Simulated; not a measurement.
# OsKSe2O8, PBE with spin-orbit coupling: a self-consistent calculation at fixed positions

Program: an electronic-structure code (development build), plane waves with its own PAW datasets. The cell is a known structure type with other elements put in, at an estimated volume. It was generated, and needn't be a real material.

## Input

Lengths are in Å, energies in eV and positions fractional. Keys for the starting density, mixing and convergence are left out.

```yaml
crystal:
  lattice:
    - [4.136367, 2.614659, 0.0]
    - [4.136367, -2.614659, 0.0]
    - [0.682795, 0.0, -7.964445]
  atoms:
    - { symbol: Os, position: [0.0, 0.0, 0.0] }
    - { symbol: K, position: [0.0, 0.0, 0.5] }
    - { symbol: Se, position: [0.3701, 0.3701, 0.798] }
    - { symbol: Se, position: [0.6299, 0.6299, 0.202] }
    - { symbol: O, position: [0.2371, 0.2371, 0.9374] }
    - { symbol: O, position: [0.7629, 0.7629, 0.0626] }
    - { symbol: O, position: [0.3128, 0.3128, 0.6298] }
    - { symbol: O, position: [0.6872, 0.6872, 0.3702] }
    - { symbol: O, position: [0.7066, 0.2416, 0.8193] }
    - { symbol: O, position: [0.7584, 0.2934, 0.1807] }
    - { symbol: O, position: [0.2934, 0.7584, 0.1807] }
    - { symbol: O, position: [0.2416, 0.7066, 0.8193] }
kpoints:
  mp_grid: { grid: [4, 4, 3], shift: [0.0, 0.0, 0.0] }
magnetization:
  noncollinear: true
  spin_orbit: true
scf:
  occupations: { method: fermi_dirac, width: 0.0111 }
hamiltonian:
  pseudopotentials: { kind: paw_fr }
  xc: pbe
basis:
  ecutwfc: 420
```

## Result

- Free energy: -28411.9241 eV per cell, -2367.6603 eV per atom (its zero depends on the PAW datasets)
- Energy extrapolated to zero smearing: -28411.9206 eV per cell
- Valence electrons: 105
- k-points at the start of the run: 17
- Spin: spinor wavefunctions, with every site's spin moment under 0.01 μB

Electrons near each atom are the smooth valence density's integral over a sphere (radii in Å: Os 1.40, K 1.40, Se 1.40, O 0.95). The spheres may overlap, only waves up to 11 Å⁻¹ are summed, and the values aren't ionic charges.

| Atom | Electrons |
|---|---|
| Os 1 | 15.23 |
| K 2 | 7.81 |
| Se 3 | 21.31 |
| Se 4 | 21.31 |
| O 5 | 6.15 |
| O 6 | 6.15 |
| O 7 | 6.11 |
| O 8 | 6.11 |
| O 9 | 6.10 |
| O 10 | 6.10 |
| O 11 | 6.10 |
| O 12 | 6.10 |

Long-wave Fourier components of the smooth valence density, as its integral over the cell times exp(-iG·r), in electrons:

| h k l | d, Å | Re | Im |
|---|---|---|---|
| 0 0 1 | 7.964 | 27.7 | 0.00 |
| 0 1 0 | 4.416 | -4.41 | 0.00 |
| 1 0 0 | 4.416 | -4.41 | 0.00 |
| 1 1 0 | 4.121 | 18.3 | 0.00 |
| 0 0 2 | 3.982 | -9.14 | 0.00 |
| 0 1 1 | 3.939 | 30.6 | 0.00 |
| 1 0 1 | 3.939 | 30.6 | 0.00 |
| 1 1 1 | 3.795 | -25.0 | 0.00 |
| 0 1 -1 | 3.789 | -25.0 | 0.00 |
| 1 0 -1 | 3.789 | -25.0 | 0.00 |
| 1 1 -1 | 3.539 | 39.9 | 0.00 |
| 0 1 2 | 3.027 | 34.9 | 0.00 |
| 1 0 2 | 3.027 | 34.9 | 0.00 |
| 1 1 2 | 2.994 | -10.7 | 0.00 |

A later search on this cell and these settings reached a state 9.9 meV per atom lower, so the state above isn't the ground state.
